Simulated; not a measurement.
# As4Ga2Zn2, a composed functional: a self-consistent calculation at fixed positions

Program: an electronic-structure code (development build), plane waves with its own PAW datasets. The cell is a known structure type with other elements put in, then strained and with its atoms displaced. It was generated, and needn't be a real material.

## Input

Lengths are in Å, energies in eV and positions fractional. Keys for the starting density, mixing and convergence are left out.

```yaml
crystal:
  lattice:
    - [0.02706, 5.647471, -0.017206]
    - [5.613352, 0.02706, -0.019376]
    - [2.839258, 2.854184, -5.565053]
  atoms:
    - { symbol: As, position: [0.35373, 0.41255, 0.766306] }
    - { symbol: As, position: [0.591616, 0.108088, 0.271822] }
    - { symbol: As, position: [0.882521, 0.874831, 0.736602] }
    - { symbol: As, position: [0.157242, 0.629405, 0.205419] }
    - { symbol: Ga, position: [0.512016, 0.497514, 0.01127] }
    - { symbol: Ga, position: [0.238869, 0.735025, 0.498608] }
    - { symbol: Zn, position: [0.031661, 0.014394, 0.979699] }
    - { symbol: Zn, position: [0.713661, 0.222534, 0.525511] }
kpoints:
  mp_grid: { grid: [4, 4, 3], shift: [0.0, 0.5, 0.5] }
magnetization:
  spin_polarized: false
scf:
  occupations: { method: fermi_dirac }
  lower_state_search: "off"
hamiltonian:
  pseudopotentials: { kind: paw }
  xc: { exchange: pbe, correlation: pbe }
basis:
  ecutwfc: 420
```

## Result

- Free energy: -33628.8049 eV per cell, -4203.6006 eV per atom (its zero depends on the PAW datasets)
- Energy extrapolated to zero smearing: -33628.7407 eV per cell
- Valence electrons: 110
- k-points at the start of the run: 24
- Spin: not polarised

Electrons near each atom are the smooth valence density's integral over a sphere (radii in Å: As 1.40, Ga 1.40, Zn 1.40). The spheres may overlap, only waves up to 11 Å⁻¹ are summed, and the values aren't ionic charges.

| Atom | Electrons |
|---|---|
| As 1 | 14.24 |
| As 2 | 14.17 |
| As 3 | 14.21 |
| As 4 | 14.20 |
| Ga 5 | 12.44 |
| Ga 6 | 12.33 |
| Zn 7 | 11.36 |
| Zn 8 | 11.29 |

Long-wave Fourier components of the smooth valence density, as its integral over the cell times exp(-iG·r), in electrons:

| h k l | d, Å | Re | Im |
|---|---|---|---|
| 0 0 1 | 5.547 | 2.10 | 2.64 |
| 1 0 1 | 5.045 | -0.88 | 1.58 |
| 0 1 1 | 5.022 | -6.82 | -0.77 |
| 1 0 0 | 5.020 | -4.50 | -7.50 |
| 0 1 0 | 4.995 | -0.80 | 3.41 |
| 1 1 1 | 4.000 | 0.26 | -2.36 |
| 1 -1 0 | 3.962 | -0.61 | 2.23 |
| 1 1 2 | 3.259 | 38.1 | -41.0 |
| 1 1 0 | 3.231 | 35.8 | 43.2 |
| 1 -1 -1 | 3.225 | 37.1 | -40.2 |
| 1 -1 1 | 3.223 | 32.2 | 39.3 |
| 1 0 2 | 3.102 | 0.00 | -2.99 |
| 0 1 2 | 3.098 | 4.77 | 4.17 |
| 1 0 -1 | 3.085 | 4.50 | -10.4 |

This state isn't known to be the ground state.
